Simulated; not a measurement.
# K2LiSeF6, a composed functional: a self-consistent calculation at fixed positions

Program: an electronic-structure code (development build), plane waves with its own PAW datasets. The cell is a known structure type with other elements put in, at an estimated volume. It was generated, and needn't be a real material.

## Input

Lengths are in Å, energies in eV and positions fractional. Keys for the starting density, mixing and convergence are left out.

```yaml
crystal:
  lattice:
    - [0.0, 4.054765, 4.054765]
    - [4.054765, 0.0, 4.054765]
    - [4.054765, 4.054765, 0.0]
  atoms:
    - { symbol: K, position: [0.25, 0.25, 0.25] }
    - { symbol: K, position: [0.75, 0.75, 0.75] }
    - { symbol: Li, position: [0.5, 0.5, 0.5] }
    - { symbol: Se, position: [0.0, 0.0, 0.0] }
    - { symbol: F, position: [0.7689, 0.2311, 0.2311] }
    - { symbol: F, position: [0.2311, 0.7689, 0.2311] }
    - { symbol: F, position: [0.2311, 0.7689, 0.7689] }
    - { symbol: F, position: [0.7689, 0.2311, 0.7689] }
    - { symbol: F, position: [0.2311, 0.2311, 0.7689] }
    - { symbol: F, position: [0.7689, 0.7689, 0.2311] }
kpoints:
  mp_grid: { grid: [2, 2, 2], shift: [0, 0, 0] }
magnetization:
  spin_polarized: false
scf:
  occupations: { method: fermi_dirac }
hamiltonian:
  pseudopotentials: { kind: paw }
  xc:
    exchange: pbe
    correlation: pbe
    exx: { coeff: 0.151, omega: 0.111 }
basis:
  ecutwfc: 420
```

## Result

The hybrid ran on the mesh above. Its free energy and density were then corrected to a 4×4×4 mesh, by adding the change that a PBE run showed between the two meshes.

- Free energy: -13602.2188 eV per cell, -1360.2219 eV per atom (its zero depends on the PAW datasets)
- Valence electrons: 79
- k-points at the start of the run: 3
- Spin: not polarised

Electrons near each atom are the smooth valence density's integral over a sphere (radii in Å: K 1.40, Li 1.40, Se 1.40, F 0.96). The spheres may overlap, only waves up to 11 Å⁻¹ are summed, and the values aren't ionic charges.

| Atom | Electrons |
|---|---|
| K 1 | 7.85 |
| K 2 | 7.85 |
| Li 3 | 2.82 |
| Se 4 | 16.43 |
| F 5 | 6.78 |
| F 6 | 6.78 |
| F 7 | 6.78 |
| F 8 | 6.78 |
| F 9 | 6.78 |
| F 10 | 6.78 |

Long-wave Fourier components of the smooth valence density, as its integral over the cell times exp(-iG·r), in electrons:

| h k l | d, Å | Re | Im |
|---|---|---|---|
| 0 0 1 | 4.682 | 15.3 | 0.00 |
| 0 1 0 | 4.682 | 15.3 | 0.00 |
| 1 0 0 | 4.682 | 15.3 | 0.00 |
| 1 1 1 | 4.682 | 15.3 | 0.00 |
| 0 1 1 | 4.055 | 14.6 | 0.00 |
| 1 0 1 | 4.055 | 14.6 | 0.00 |
| 1 1 0 | 4.055 | 14.6 | 0.00 |
| 0 1 -1 | 2.867 | 11.7 | 0.00 |
| 1 0 -1 | 2.867 | 11.7 | 0.00 |
| 1 1 2 | 2.867 | 11.7 | 0.00 |
| 1 2 1 | 2.867 | 11.7 | 0.00 |
| 1 -1 0 | 2.867 | 11.7 | 0.00 |
| 2 1 1 | 2.867 | 11.7 | 0.00 |
| 0 1 2 | 2.445 | 6.56 | 0.00 |

This state isn't known to be the ground state.
